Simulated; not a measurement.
# Cr2F4H2, r2SCAN: a self-consistent calculation at fixed positions

Program: an electronic-structure code (development build), plane waves with its own PAW datasets. The cell is a known structure type with other elements put in, at an estimated volume. It was generated, and needn't be a real material.

## Input

Lengths are in Å, energies in eV and positions fractional. Keys for the starting density, mixing and convergence are left out.

```yaml
crystal:
  lattice:
    - [6.32605666, 0.0, 0.0]
    - [-1.58151416, 2.73926313, 0.0]
    - [-1.58151416, 0.91308401, 4.7319825]
  atoms:
    - { symbol: Cr, position: [0.0, 0.0, 0.0] }
    - { symbol: Cr, position: [0.5, 0.0, 0.0] }
    - { symbol: F, position: [0.30375, 0.3925, 0.8225] }
    - { symbol: F, position: [0.80375, 0.3925, 0.8225] }
    - { symbol: F, position: [0.2123, 0.5754, 0.2738] }
    - { symbol: F, position: [0.7123, 0.5754, 0.2738] }
    - { symbol: H, position: [0.24515, 0.5097, 0.4709] }
    - { symbol: H, position: [0.74515, 0.5097, 0.4709] }
kpoints:
  mp_grid: { grid: [4, 7, 4], shift: [0.0, 0.0, 0.5] }
magnetization:
  spin_polarized: true
scf:
  occupations: { method: fermi_dirac, width: 0.1103 }
hamiltonian:
  pseudopotentials: { kind: paw }
  xc: r2scan
basis:
  ecutwfc: 500
```

## Result

- Free energy: -10033.5888 eV per cell, -1254.1986 eV per atom (its zero depends on the PAW datasets)
- Energy extrapolated to zero smearing: -10033.5345 eV per cell
- Valence electrons: 58
- k-points at the start of the run: 56 (the crystal's symmetry wasn't imposed)
- Spin: collinear
- Total spin moment of the cell: about 0.0 μB

Electrons near each atom are the smooth valence density's integral over a sphere (radii in Å: Cr 1.40, F 0.96, H 0.66). The spheres may overlap, only waves up to 11 Å⁻¹ are summed, and the values aren't ionic charges. The spin moments are the program's own, from other spheres that don't overlap.

| Atom | Electrons | Spin moment, μB |
|---|---|---|
| Cr 1 | 13.56 | -3.47 |
| Cr 2 | 13.56 | 3.47 |
| F 3 | 6.83 | 0.02 |
| F 4 | 6.83 | -0.02 |
| F 5 | 6.91 | -0.01 |
| F 6 | 6.91 | 0.01 |
| H 7 | 1.13 | 0.00 |
| H 8 | 1.13 | 0.00 |

Long-wave Fourier components of the smooth valence density, as its integral over the cell times exp(-iG·r), in electrons:

| h k l | d, Å | Re | Im |
|---|---|---|---|
| 0 0 1 | 4.732 | 25.7 | -1.26 |
| 0 1 0 | 2.690 | -0.12 | -1.73 |
| 2 0 0 | 2.690 | -0.12 | 1.73 |
| 2 -1 -1 | 2.690 | -0.12 | -1.73 |
| 2 0 -1 | 2.556 | 25.8 | 1.60 |
| 2 -1 0 | 2.556 | 25.9 | -1.61 |
| 0 1 1 | 2.556 | 25.9 | -1.61 |
| 0 0 2 | 2.366 | 1.99 | 10.5 |
| 0 1 -1 | 2.168 | 4.94 | -4.68 |
| 2 0 1 | 2.168 | 4.96 | 4.70 |
| 2 -1 -2 | 2.168 | 4.94 | -4.68 |
| 2 0 -2 | 1.971 | 26.3 | 7.60 |
| 2 -1 1 | 1.971 | 26.3 | -7.60 |
| 0 1 2 | 1.971 | 26.3 | -7.60 |

This state isn't known to be the ground state.
